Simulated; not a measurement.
# Ti3Tb, PBE +U: a self-consistent calculation at fixed positions

Program: an electronic-structure code (development build), plane waves with its own PAW datasets. The cell is a known structure type with other elements put in, at an estimated volume. It was generated, and needn't be a real material.

## Input

Lengths are in Å, energies in eV and positions fractional. Keys for the starting density, mixing and convergence are left out.

```yaml
crystal:
  lattice:
    - [4.26323886, 0.0, 0.0]
    - [0.0, 4.26323886, 0.0]
    - [0.0, 0.0, 4.26323886]
  atoms:
    - { symbol: Ti, position: [0.0, 0.5, 0.5] }
    - { symbol: Ti, position: [0.5, 0.0, 0.5] }
    - { symbol: Ti, position: [0.5, 0.5, 0.0] }
    - { symbol: Tb, position: [0.0, 0.0, 0.0] }
kpoints:
  mp_grid: { grid: [4, 4, 4], shift: [0.0, 0.0, 0.0] }
magnetization:
  spin_polarized: true
scf:
  occupations: { method: fermi_dirac }
hamiltonian:
  pseudopotentials: { kind: paw }
  xc: pbe
  hubbard:
    projectors: all-electron-ortho-atomic
    sites: [{ species: Tb, l: f, u_eff: 3.56 }]
basis:
  ecutwfc: 420
```

## Result

- Free energy: -17441.4931 eV per cell, -4360.3733 eV per atom (its zero depends on the PAW datasets)
- Energy extrapolated to zero smearing: -17441.4137 eV per cell
- Valence electrons: 55
- k-points at the start of the run: 36 (the crystal's symmetry wasn't imposed)
- Spin: collinear
- Total spin moment of the cell: about 6.2 μB

Electrons near each atom are the smooth valence density's integral over a sphere (radii in Å: Ti 1.40, Tb 1.40). The spheres may overlap, only waves up to 11 Å⁻¹ are summed, and the values aren't ionic charges. The spin moments are the program's own, from other spheres that don't overlap.

| Atom | Electrons | Spin moment, μB |
|---|---|---|
| Ti 1 | 10.87 | 0.01 |
| Ti 2 | 10.87 | -0.04 |
| Ti 3 | 10.87 | -0.04 |
| Tb 4 | 17.09 | 6.11 |

Eigenvalues of the Hubbard occupation matrices (spin up; spin down):

- Tb 4 4f: 1.00 1.00 1.00 1.00 1.00 1.00 1.00; 0.00 0.00 0.01 0.01 0.01 0.03 0.99

Long-wave Fourier components of the smooth valence density, as its integral over the cell times exp(-iG·r), in electrons:

| h k l | d, Å | Re | Im |
|---|---|---|---|
| 0 0 1 | 4.263 | 5.24 | 0.00 |
| 0 1 0 | 4.263 | 5.24 | 0.00 |
| 1 0 0 | 4.263 | 5.24 | 0.00 |
| 0 1 1 | 3.015 | 4.27 | 0.00 |
| 0 1 -1 | 3.015 | 4.27 | 0.00 |
| 1 0 1 | 3.015 | 4.28 | 0.00 |
| 1 0 -1 | 3.015 | 4.28 | 0.00 |
| 1 1 0 | 3.015 | 4.28 | 0.00 |
| 1 -1 0 | 3.015 | 4.28 | 0.00 |
| 1 1 1 | 2.461 | 27.8 | 0.00 |
| 1 1 -1 | 2.461 | 27.8 | 0.00 |
| 1 -1 1 | 2.461 | 27.8 | 0.00 |
| 1 -1 -1 | 2.461 | 27.8 | 0.00 |
| 0 0 2 | 2.132 | 23.8 | 0.00 |

This state isn't known to be the ground state. An open f shell has many self-consistent states, and a run often ends in a higher one.
